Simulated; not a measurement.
# H2Ge4Sr2Ga2Lu2Au2, a composed functional: a self-consistent calculation at fixed positions

Program: an electronic-structure code (development build), plane waves with its own PAW datasets. The cell is a stack of two films. It was generated, and needn't be a real material.

## Input

Lengths are in Å, energies in eV and positions fractional. Keys for the starting density, mixing and convergence are left out.

```yaml
crystal:
  lattice:
    - [4.277624, -0.013212, -0.047119]
    - [2.150252, -3.808262, -0.042743]
    - [-0.191579, 0.090062, 17.655745]
  atoms:
    - { symbol: H, position: [0.393466, 0.485816, 0.183377] }
    - { symbol: H, position: [0.401102, 0.503001, 0.467429] }
    - { symbol: Ge, position: [0.075231, 0.164368, 0.060697] }
    - { symbol: Ge, position: [0.035202, 0.196776, 0.336747] }
    - { symbol: Sr, position: [0.722214, 0.840389, 0.214533] }
    - { symbol: Sr, position: [0.720439, 0.835774, 0.499302] }
    - { symbol: Ga, position: [0.374593, 0.526926, 0.095793] }
    - { symbol: Ga, position: [0.397091, 0.474882, 0.371415] }
    - { symbol: Ge, position: [0.094935, 0.73752, 0.593132] }
    - { symbol: Ge, position: [0.753936, 0.391938, 0.814331] }
    - { symbol: Lu, position: [0.404415, 0.036785, 0.8937] }
    - { symbol: Lu, position: [0.474048, 0.011743, 0.679898] }
    - { symbol: Au, position: [0.085714, 0.696067, 0.759626] }
    - { symbol: Au, position: [0.753976, 0.38171, 0.984026] }
kpoints:
  mp_grid: { grid: [5, 5, 1], shift: [0.0, 0.5, 0.0] }
magnetization:
  spin_polarized: false
scf:
  occupations: { method: fermi_dirac, width: 0.1105 }
  lower_state_search: "off"
hamiltonian:
  pseudopotentials: { kind: paw }
  xc: { exchange: { slater: 0.71, rpbe: 0.29 }, correlation: lyp }
basis:
  ecutwfc: 420
```

## Result

- Free energy: -85922.5148 eV per cell, -6137.3225 eV per atom (its zero depends on the PAW datasets)
- Energy extrapolated to zero smearing: -85922.4322 eV per cell
- Valence electrons: 192
- k-points at the start of the run: 13
- Spin: not polarised

Electrons near each atom are the smooth valence density's integral over a sphere (radii in Å: H 0.66, Ge 1.40, Sr 1.40, Ga 1.40, Lu 1.40, Au 1.40). The spheres may overlap, only waves up to 11 Å⁻¹ are summed, and the values aren't ionic charges.

| Atom | Electrons |
|---|---|
| H 1 | 0.69 |
| H 2 | 0.65 |
| Ge 3 | 14.94 |
| Ge 4 | 12.98 |
| Sr 5 | 8.06 |
| Sr 6 | 8.38 |
| Ga 7 | 12.49 |
| Ga 8 | 12.19 |
| Ge 9 | 13.35 |
| Ge 10 | 13.09 |
| Lu 11 | 22.88 |
| Lu 12 | 22.94 |
| Au 13 | 18.01 |
| Au 14 | 18.78 |

Long-wave Fourier components of the smooth valence density, as its integral over the cell times exp(-iG·r), in electrons:

| h k l | d, Å | Re | Im |
|---|---|---|---|
| 0 0 1 | 17.652 | 21.7 | 34.4 |
| 0 0 2 | 8.826 | -5.34 | 7.15 |
| 0 0 3 | 5.884 | 25.2 | -14.0 |
| 0 0 4 | 4.413 | -16.0 | -10.9 |
| 0 1 0 | 3.801 | 7.60 | -7.68 |
| 1 1 0 | 3.737 | -5.60 | -7.94 |
| 0 1 -1 | 3.724 | 9.23 | -48.4 |
| 1 0 0 | 3.718 | -11.4 | -12.7 |
| 0 1 1 | 3.709 | -21.8 | -7.16 |
| 1 1 -1 | 3.674 | 13.0 | -9.46 |
| 1 0 -1 | 3.649 | -7.31 | 17.0 |
| 1 1 1 | 3.638 | 1.26 | -53.5 |
| 1 0 1 | 3.628 | -5.09 | -4.85 |
| 0 0 5 | 3.530 | -9.52 | 5.24 |

This state isn't known to be the ground state.
